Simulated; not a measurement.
# Au2SrSi2, HSE06 with spin-orbit coupling: a self-consistent calculation at fixed positions

Program: an electronic-structure code (development build), plane waves with its own PAW datasets. The cell is strained, with displaced atoms. It was generated, and needn't be a real material.

## Input

Lengths are in Å, energies in eV and positions fractional. Keys for the starting density, mixing and convergence are left out.

```yaml
crystal:
  lattice:
    - [0.02586, 4.440426, 0.053095]
    - [4.56815, 0.02586, -0.008841]
    - [2.307263, 2.171543, -4.933639]
  atoms:
    - { symbol: Au, position: [0.731834, 0.244752, 0.505255] }
    - { symbol: Au, position: [0.259387, 0.732278, 0.496371] }
    - { symbol: Sr, position: [0.006065, 0.011902, 0.004722] }
    - { symbol: Si, position: [0.348519, 0.381058, 0.275499] }
    - { symbol: Si, position: [0.649781, 0.620639, 0.739998] }
kpoints:
  mp_grid: { grid: [3, 3, 2], shift: [0, 0, 0] }
magnetization:
  noncollinear: true
  spin_orbit: true
scf:
  occupations: { method: fermi_dirac, width: 0.0395 }
hamiltonian:
  pseudopotentials: { kind: paw_fr }
  xc: hse06
basis:
  ecutwfc: 420
```

## Result

The hybrid ran on the mesh above. Its free energy and density were then corrected to a 5×4×4 mesh, by adding the change that a PBE run showed between the two meshes.

- Free energy: -31151.8791 eV per cell, -6230.3758 eV per atom (its zero depends on the PAW datasets)
- Valence electrons: 56
- k-points at the start of the run: 10
- Spin: spinor wavefunctions, with every site's spin moment under 0.01 μB

Electrons near each atom are the smooth valence density's integral over a sphere (radii in Å: Au 1.40, Sr 1.40, Si 1.40). The spheres may overlap, only waves up to 11 Å⁻¹ are summed, and the values aren't ionic charges.

| Atom | Electrons |
|---|---|
| Au 1 | 18.06 |
| Au 2 | 18.08 |
| Sr 3 | 8.06 |
| Si 4 | 3.49 |
| Si 5 | 3.38 |

Long-wave Fourier components of the smooth valence density, as its integral over the cell times exp(-iG·r), in electrons:

| h k l | d, Å | Re | Im |
|---|---|---|---|
| 0 0 1 | 4.955 | -24.8 | -0.03 |
| 0 1 1 | 4.155 | 5.79 | -0.40 |
| 0 1 0 | 4.142 | 2.17 | -0.55 |
| 1 0 0 | 4.089 | 1.40 | -0.32 |
| 1 0 1 | 4.015 | 4.93 | -0.26 |
| 1 1 1 | 3.202 | -17.3 | -3.20 |
| 1 -1 0 | 3.165 | -17.1 | 1.30 |
| 1 1 0 | 2.708 | 24.9 | 1.69 |
| 1 -1 -1 | 2.692 | 24.4 | -0.59 |
| 0 1 2 | 2.682 | 3.09 | -0.78 |
| 1 0 -1 | 2.682 | 7.53 | 0.11 |
| 1 1 2 | 2.671 | 24.6 | 1.24 |
| 0 1 -1 | 2.671 | 5.17 | -0.12 |
| 1 -1 1 | 2.643 | 24.5 | -1.01 |

This state isn't known to be the ground state.
